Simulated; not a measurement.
# Sr2MoMgO6, r2SCAN: a self-consistent calculation at fixed positions

Program: an electronic-structure code (development build), plane waves with its own PAW datasets. The cell is a slab in vacuum. It was generated, and needn't be a real material.

## Input

Lengths are in Å, energies in eV and positions fractional. Keys for the starting density, mixing and convergence are left out.

```yaml
crystal:
  lattice:
    - [5.67938, 0.0, 0.0]
    - [0.021214, 5.61821, 0.0]
    - [0.0, 0.0, 15.36231]
  atoms:
    - { symbol: Sr, position: [0.122257, 0.337355, 0.059257] }
    - { symbol: Sr, position: [0.577178, 0.836494, 0.070863] }
    - { symbol: Mo, position: [0.630935, 0.293729, 0.185446] }
    - { symbol: Mg, position: [0.125904, 0.841068, 0.187944] }
    - { symbol: O, position: [0.871558, 0.094991, 0.18418] }
    - { symbol: O, position: [0.437852, 0.668669, 0.190569] }
    - { symbol: O, position: [0.856986, 0.608687, 0.189353] }
    - { symbol: O, position: [0.420102, 0.072132, 0.203355] }
    - { symbol: O, position: [0.147655, 0.872251, 0.056926] }
    - { symbol: O, position: [0.583544, 0.326069, 0.070427] }
kpoints:
  mp_grid: { grid: [3, 3, 1], shift: [0.5, 0.0, 0.0] }
magnetization:
  spin_polarized: true
scf:
  occupations: { method: fermi_dirac }
hamiltonian:
  pseudopotentials: { kind: paw }
  xc: r2scan
basis:
  ecutwfc: 500
```

## Result

- Free energy: -17420.7093 eV per cell, -1742.0709 eV per atom (its zero depends on the PAW datasets)
- Energy extrapolated to zero smearing: -17420.6947 eV per cell
- Valence electrons: 80
- k-points at the start of the run: 5
- Spin: collinear, with every site's spin moment under 0.01 μB

Electrons near each atom are the smooth valence density's integral over a sphere (radii in Å: Sr 1.40, Mo 1.40, Mg 1.40, O 0.95). The spheres may overlap, only waves up to 11 Å⁻¹ are summed, and the values aren't ionic charges.

| Atom | Electrons |
|---|---|
| Sr 1 | 7.95 |
| Sr 2 | 8.18 |
| Mo 3 | 13.84 |
| Mg 4 | 9.65 |
| O 5 | 5.80 |
| O 6 | 5.63 |
| O 7 | 5.61 |
| O 8 | 5.78 |
| O 9 | 5.61 |
| O 10 | 5.76 |

Long-wave Fourier components of the smooth valence density, as the integral over the cell of the density times exp(-iG·r), in electrons:

| h k l | d, Å | Re | Im |
|---|---|---|---|
| 0 0 1 | 15.362 | 46.1 | -56.3 |
| 0 0 2 | 7.681 | -12.7 | -52.1 |
| 1 0 0 | 5.679 | -6.99 | 2.12 |
| 0 1 0 | 5.618 | 5.58 | -0.96 |
| 1 0 1 | 5.327 | 0.99 | 4.89 |
| 1 0 -1 | 5.327 | -7.39 | -6.73 |
| 0 1 1 | 5.276 | 2.34 | -5.14 |
| 0 1 -1 | 5.276 | 3.06 | 3.42 |
| 0 0 3 | 5.121 | -28.8 | -6.97 |
| 1 0 2 | 4.567 | 5.47 | -1.45 |
| 1 0 -2 | 4.567 | -0.10 | -10.9 |
| 0 1 2 | 4.535 | -2.65 | -4.00 |
| 0 1 -2 | 4.535 | -1.38 | 2.40 |
| 1 1 0 | 4.002 | 13.5 | -0.20 |

This state isn't known to be the ground state.
